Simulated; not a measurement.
# Pb2Cu4Zr2S8, PBE: a self-consistent calculation at fixed positions

Program: an electronic-structure code (development build), plane waves with its own PAW datasets. The cell is a known structure type with other elements put in, then strained and with its atoms displaced. It was generated, and needn't be a real material.

## Input

Lengths are in Å, energies in eV and positions fractional. Keys for the starting density, mixing and convergence are left out.

```yaml
crystal:
  lattice:
    - [-0.02679, 7.950212, 0.013068]
    - [7.515244, -4.00031, 0.001053]
    - [2.137619, -0.017353, -6.164261]
  atoms:
    - { symbol: Pb, position: [0.635174, 0.0077, 0.727259] }
    - { symbol: Pb, position: [0.382138, 2.2e-05, 0.239036] }
    - { symbol: Cu, position: [0.624258, 0.506321, 0.754362] }
    - { symbol: Cu, position: [0.13104, 0.50385, 0.737052] }
    - { symbol: Cu, position: [0.37244, 0.497914, 0.226701] }
    - { symbol: Cu, position: [0.873256, 0.494356, 0.263172] }
    - { symbol: Zr, position: [0.110369, 0.997691, 0.748497] }
    - { symbol: Zr, position: [0.877918, 0.999949, 0.252038] }
    - { symbol: S, position: [0.199111, 0.185746, 0.995486] }
    - { symbol: S, position: [0.017188, 0.808606, 0.501959] }
    - { symbol: S, position: [0.801365, 0.8045, 0.99796] }
    - { symbol: S, position: [0.995657, 0.205109, 0.500003] }
    - { symbol: S, position: [0.442652, 0.211096, 0.528223] }
    - { symbol: S, position: [0.23727, 0.786989, 0.964478] }
    - { symbol: S, position: [0.55495, 0.780593, 0.465747] }
    - { symbol: S, position: [0.769033, 0.215998, 0.037919] }
kpoints:
  mp_grid: { grid: [3, 3, 3], shift: [0.0, 0.0, 0.5] }
magnetization:
  spin_polarized: false
scf:
  occupations: { method: fermi_dirac }
  lower_state_search: "off"
hamiltonian:
  pseudopotentials: { kind: paw }
  xc: pbe
basis:
  ecutwfc: 420
```

## Result

- Free energy: -65902.2248 eV per cell, -4118.8891 eV per atom (its zero depends on the PAW datasets)
- Energy extrapolated to zero smearing: -65902.2059 eV per cell
- Valence electrons: 176
- k-points at the start of the run: 14
- Spin: not polarised

Electrons near each atom are the smooth valence density's integral over a sphere (radii in Å: Pb 1.40, Cu 1.40, Zr 1.40, S 1.32). The spheres may overlap, only waves up to 11 Å⁻¹ are summed, and the values aren't ionic charges.

| Atom | Electrons |
|---|---|
| Pb 1 | 11.94 |
| Pb 2 | 11.94 |
| Cu 3 | 17.82 |
| Cu 4 | 17.81 |
| Cu 5 | 17.81 |
| Cu 6 | 17.81 |
| Zr 7 | 10.18 |
| Zr 8 | 10.10 |
| S 9 | 5.41 |
| S 10 | 5.40 |
| S 11 | 5.40 |
| S 12 | 5.40 |
| S 13 | 5.28 |
| S 14 | 5.28 |
| S 15 | 5.32 |
| S 16 | 5.30 |

Long-wave Fourier components of the smooth valence density, as its integral over the cell times exp(-iG·r), in electrons:

| h k l | d, Å | Re | Im |
|---|---|---|---|
| 0 1 0 | 7.090 | -15.1 | -0.15 |
| 1 -1 0 | 6.950 | 2.62 | 1.77 |
| 1 0 0 | 6.919 | 2.64 | 0.34 |
| 0 0 1 | 6.166 | -0.96 | 0.11 |
| 0 1 1 | 5.657 | -2.59 | 0.16 |
| 1 -1 -1 | 5.038 | 2.42 | -2.52 |
| 1 0 1 | 5.009 | -0.66 | -1.87 |
| 1 0 -1 | 4.283 | -0.43 | -3.33 |
| 1 -1 1 | 4.279 | 0.63 | 1.88 |
| 1 -2 0 | 4.072 | -2.46 | -1.98 |
| 1 1 0 | 4.053 | -0.36 | 0.87 |
| 0 1 -1 | 4.044 | 1.08 | 0.40 |
| 2 -1 0 | 3.975 | -1.51 | 0.06 |
| 1 -2 -1 | 3.951 | -1.94 | -1.04 |

This state isn't known to be the ground state.
